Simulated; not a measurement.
# S8B4Ba2, a composed functional: a self-consistent calculation at fixed positions

Program: an electronic-structure code (development build), plane waves with its own PAW datasets. The cell is strained, with displaced atoms. It was generated, and needn't be a real material.

## Input

Lengths are in Å, energies in eV and positions fractional. Keys for the starting density, mixing and convergence are left out.

```yaml
crystal:
  lattice:
    - [6.60362, 0.077919, 0.10128]
    - [3.209785, -8.150127, -0.08192]
    - [2.057608, -0.069809, -5.805276]
  atoms:
    - { symbol: S, position: [0.284583, 0.040744, 0.75734] }
    - { symbol: S, position: [0.286984, 0.01028, 0.256183] }
    - { symbol: B, position: [0.862205, 0.747566, 0.634716] }
    - { symbol: B, position: [0.590372, 0.25597, 0.135407] }
    - { symbol: B, position: [0.449129, 0.05627, 0.928334] }
    - { symbol: B, position: [0.5062, 0.956528, 0.435239] }
    - { symbol: S, position: [0.445259, 0.256982, 0.956698] }
    - { symbol: S, position: [0.676521, 0.733178, 0.456771] }
    - { symbol: Ba, position: [0.890168, 0.314611, 0.531054] }
    - { symbol: Ba, position: [0.20252, 0.698655, 0.031195] }
    - { symbol: S, position: [0.683202, 0.096169, 0.30293] }
    - { symbol: S, position: [0.786651, 0.903278, 0.82871] }
    - { symbol: S, position: [0.179721, 0.553895, 0.561339] }
    - { symbol: S, position: [0.695718, 0.456185, 0.080736] }
kpoints:
  mp_grid: { grid: [3, 3, 3], shift: [0.5, 0.5, 0.5] }
magnetization:
  spin_polarized: false
scf:
  occupations: { method: fermi_dirac }
  lower_state_search: "off"
hamiltonian:
  pseudopotentials: { kind: paw }
  xc: { exchange: { rpw86: 0.86, rpbe: 0.14 }, correlation: pbesol }
basis:
  ecutwfc: 420
```

## Result

- Free energy: -20007.2032 eV per cell, -1429.0859 eV per atom (its zero depends on the PAW datasets)
- Energy extrapolated to zero smearing: -20007.2032 eV per cell
- Valence electrons: 80
- k-points at the start of the run: 14
- Spin: not polarised

Electrons near each atom are the smooth valence density's integral over a sphere (radii in Å: S 1.32, B 1.15, Ba 1.40). The spheres may overlap, only waves up to 11 Å⁻¹ are summed, and the values aren't ionic charges.

| Atom | Electrons |
|---|---|
| S 1 | 5.60 |
| S 2 | 5.50 |
| B 3 | 2.93 |
| B 4 | 3.58 |
| B 5 | 3.38 |
| B 6 | 3.08 |
| S 7 | 5.93 |
| S 8 | 5.54 |
| Ba 9 | 7.29 |
| Ba 10 | 7.29 |
| S 11 | 5.81 |
| S 12 | 5.58 |
| S 13 | 5.23 |
| S 14 | 5.29 |

Long-wave Fourier components of the smooth valence density, as the integral over the cell of the density times exp(-iG·r), in electrons:

| h k l | d, Å | Re | Im |
|---|---|---|---|
| 0 1 0 | 8.184 | 7.20 | -1.36 |
| 1 0 0 | 5.907 | -6.78 | 2.67 |
| 0 0 1 | 5.834 | 0.46 | -0.79 |
| 1 1 0 | 5.782 | -4.96 | 3.44 |
| 1 1 1 | 4.933 | 5.97 | 2.95 |
| 1 0 1 | 4.929 | -5.89 | -1.20 |
| 0 1 1 | 4.824 | -1.58 | -1.46 |
| 0 1 -1 | 4.680 | 4.13 | -1.81 |
| 1 -1 0 | 4.179 | -11.4 | -7.56 |
| 0 2 0 | 4.092 | 0.20 | -2.76 |
| 1 2 0 | 4.048 | -14.6 | -4.03 |
| 1 2 1 | 3.756 | 1.01 | 5.86 |
| 1 -1 1 | 3.750 | -0.49 | -7.12 |
| 1 0 -1 | 3.654 | -9.58 | -10.7 |

This state isn't known to be the ground state.
